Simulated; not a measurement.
# Hg8Be6Sr2, PBE: a self-consistent calculation at fixed positions

Program: an electronic-structure code (development build), plane waves with its own PAW datasets. The cell is a known structure type with other elements put in, then strained and with its atoms displaced. It was generated, and needn't be a real material.

## Input

Lengths are in Å, energies in eV and positions fractional. Keys for the starting density, mixing and convergence are left out.

```yaml
crystal:
  lattice:
    - [5.634726, 0.008572, 0.051753]
    - [-2.80994, 4.884548, -0.031115]
    - [0.100553, -0.011754, 11.010246]
  atoms:
    - { symbol: Hg, position: [0.669755, 0.33864, 0.243958] }
    - { symbol: Hg, position: [0.338808, 0.665141, 0.747382] }
    - { symbol: Be, position: [0.007553, 0.002908, 0.998386] }
    - { symbol: Be, position: [0.001715, 0.990098, 0.498135] }
    - { symbol: Hg, position: [0.676218, 0.012806, 0.006586] }
    - { symbol: Hg, position: [0.329225, 0.329367, 0.499123] }
    - { symbol: Hg, position: [0.999312, 0.666625, 0.99651] }
    - { symbol: Hg, position: [0.658727, 0.005334, 0.49616] }
    - { symbol: Hg, position: [0.322615, 0.343821, 0.999568] }
    - { symbol: Hg, position: [0.981574, 0.655158, 0.50384] }
    - { symbol: Sr, position: [0.33736, 0.668225, 0.252967] }
    - { symbol: Sr, position: [0.662924, 0.319948, 0.745639] }
    - { symbol: Be, position: [0.333713, 0.663835, 0.57284] }
    - { symbol: Be, position: [0.328263, 0.664353, 0.927534] }
    - { symbol: Be, position: [0.669792, 0.333142, 0.070332] }
    - { symbol: Be, position: [0.674673, 0.339366, 0.430533] }
kpoints:
  mp_grid: { grid: [4, 4, 2], shift: [0.0, 0.0, 0.5] }
magnetization:
  spin_polarized: false
scf:
  occupations: { method: fermi_dirac }
  lower_state_search: "off"
hamiltonian:
  pseudopotentials: { kind: paw }
  xc: pbe
basis:
  ecutwfc: 420
```

## Result

- Free energy: -118130.8843 eV per cell, -7383.1803 eV per atom (its zero depends on the PAW datasets)
- Energy extrapolated to zero smearing: -118130.8098 eV per cell
- Valence electrons: 192
- k-points at the start of the run: 16
- Spin: not polarised

Electrons near each atom are the smooth valence density's integral over a sphere (radii in Å: Hg 1.40, Be 1.31, Sr 1.40). The spheres may overlap, only waves up to 11 Å⁻¹ are summed, and the values aren't ionic charges.

| Atom | Electrons |
|---|---|
| Hg 1 | 18.98 |
| Hg 2 | 19.01 |
| Be 3 | 4.80 |
| Be 4 | 4.55 |
| Hg 5 | 19.14 |
| Hg 6 | 19.15 |
| Hg 7 | 19.17 |
| Hg 8 | 19.13 |
| Hg 9 | 19.16 |
| Hg 10 | 19.20 |
| Sr 11 | 8.03 |
| Sr 12 | 8.04 |
| Be 13 | 3.96 |
| Be 14 | 4.03 |
| Be 15 | 4.26 |
| Be 16 | 4.17 |

Long-wave Fourier components of the smooth valence density, as its integral over the cell times exp(-iG·r), in electrons:

| h k l | d, Å | Re | Im |
|---|---|---|---|
| 0 0 1 | 11.009 | -0.02 | -0.36 |
| 0 0 2 | 5.504 | 60.0 | -2.33 |
| 0 1 0 | 4.889 | -25.3 | -2.11 |
| 1 0 0 | 4.888 | -22.5 | 1.70 |
| 1 -1 0 | 4.875 | -23.9 | 1.31 |
| 1 0 1 | 4.492 | 21.2 | -0.12 |
| 1 -1 1 | 4.486 | -17.0 | 2.40 |
| 0 1 -1 | 4.472 | 17.8 | 0.48 |
| 0 1 1 | 4.464 | -18.4 | -0.85 |
| 1 0 -1 | 4.443 | -16.6 | -1.08 |
| 1 -1 -1 | 4.430 | 17.2 | 2.10 |
| 1 0 2 | 3.682 | 24.2 | 1.61 |
| 1 -1 2 | 3.681 | 18.8 | 1.49 |
| 0 0 3 | 3.670 | -0.21 | -1.02 |

This state isn't known to be the ground state.
